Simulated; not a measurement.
# Co6Yb2B4, PBE: a self-consistent calculation at fixed positions

Program: an electronic-structure code (development build), plane waves with its own PAW datasets. The cell matches entry 1510630 of the Crystallography Open Database, at 1.040 times its volume per atom.

## Input

Lengths are in Å, energies in eV and positions fractional. Keys for the starting density, mixing and convergence are left out.

```yaml
crystal:
  lattice:
    - [2.52527414, 4.37390652, 0.0]
    - [7.57582242, -4.37390652, 0.0]
    - [0.0, 0.0, 3.05971029]
  atoms:
    - { symbol: Co, position: [0.25, 0.25, 0.5], spin: -0.05 }
    - { symbol: Co, position: [0.75, 0.75, 0.5], spin: -0.05 }
    - { symbol: Co, position: [0.0, 0.5, 0.5], spin: 0.05 }
    - { symbol: Co, position: [0.5, 0.0, 0.5], spin: 0.05 }
    - { symbol: Co, position: [0.25, 0.75, 0.5], spin: -0.05 }
    - { symbol: Co, position: [0.75, 0.25, 0.5], spin: -0.05 }
    - { symbol: Yb, position: [0.0, 0.0, 0.0], spin: 0.0 }
    - { symbol: Yb, position: [0.5, 0.5, 0.0], spin: 0.0 }
    - { symbol: B, position: [0.0, 0.3333, 0.0], spin: 0.6 }
    - { symbol: B, position: [0.5, 0.8333, 0.0], spin: 0.6 }
    - { symbol: B, position: [0.49995, 0.16665, 0.0], spin: 0.6 }
    - { symbol: B, position: [0.99995, 0.66665, 0.0], spin: 0.6 }
kpoints:
  mp_grid: { grid: [4, 2, 6], shift: [0.5, 0.0, 0.5] }
magnetization:
  spin_polarized: true
scf:
  occupations: { method: fermi_dirac, width: 0.0809 }
  lower_state_search: "off"
hamiltonian:
  pseudopotentials: { kind: paw }
  xc: pbe
basis:
  ecutwfc: 420
```

## Result

- Free energy: -58975.1704 eV per cell, -4914.5975 eV per atom (its zero depends on the PAW datasets)
- Valence electrons: 162
- Spin: collinear
- Total spin moment of the cell: about -0.5 μB

Electrons near each atom are the smooth valence density's integral over a sphere (radii in Å: Co 1.39, Yb 1.40, B 1.15). The spheres may overlap, only waves up to 11 Å⁻¹ are summed, and the values aren't ionic charges. The spin moments are the program's own, from other spheres that don't overlap.

| Atom | Electrons | Spin moment, μB |
|---|---|---|
| Co 1 | 17.22 | -0.02 |
| Co 2 | 17.22 | -0.02 |
| Co 3 | 17.22 | -0.02 |
| Co 4 | 17.22 | -0.02 |
| Co 5 | 17.22 | -0.02 |
| Co 6 | 17.22 | -0.02 |
| Yb 7 | 22.10 | -0.21 |
| Yb 8 | 22.10 | -0.21 |
| B 9 | 2.91 | 0.00 |
| B 10 | 2.91 | 0.00 |
| B 11 | 2.91 | 0.00 |
| B 12 | 2.91 | 0.00 |

Long-wave Fourier components of the smooth valence density, as its integral over the cell times exp(-iG·r), in electrons:

| h k l | d, Å | Re | Im |
|---|---|---|---|
| 1 -1 0 | 4.374 | 5.85 | 0.00 |
| 0 2 0 | 4.374 | 5.85 | 0.00 |
| 1 1 0 | 4.374 | 5.85 | 0.00 |
| 0 0 1 | 3.060 | -37.5 | 0.00 |
| 2 0 0 | 2.525 | 10.1 | 0.00 |
| 1 -3 0 | 2.525 | 10.1 | 0.00 |
| 1 3 0 | 2.525 | 10.1 | 0.00 |
| 1 -1 1 | 2.507 | 49.8 | 0.00 |
| 1 -1 -1 | 2.507 | 49.8 | 0.00 |
| 0 2 1 | 2.507 | 49.8 | 0.00 |
| 0 2 -1 | 2.507 | 49.8 | 0.00 |
| 1 1 1 | 2.507 | 49.8 | 0.00 |
| 1 1 -1 | 2.507 | 49.8 | 0.00 |
| 2 -2 0 | 2.187 | 86.0 | 0.00 |

This state isn't known to be the ground state.
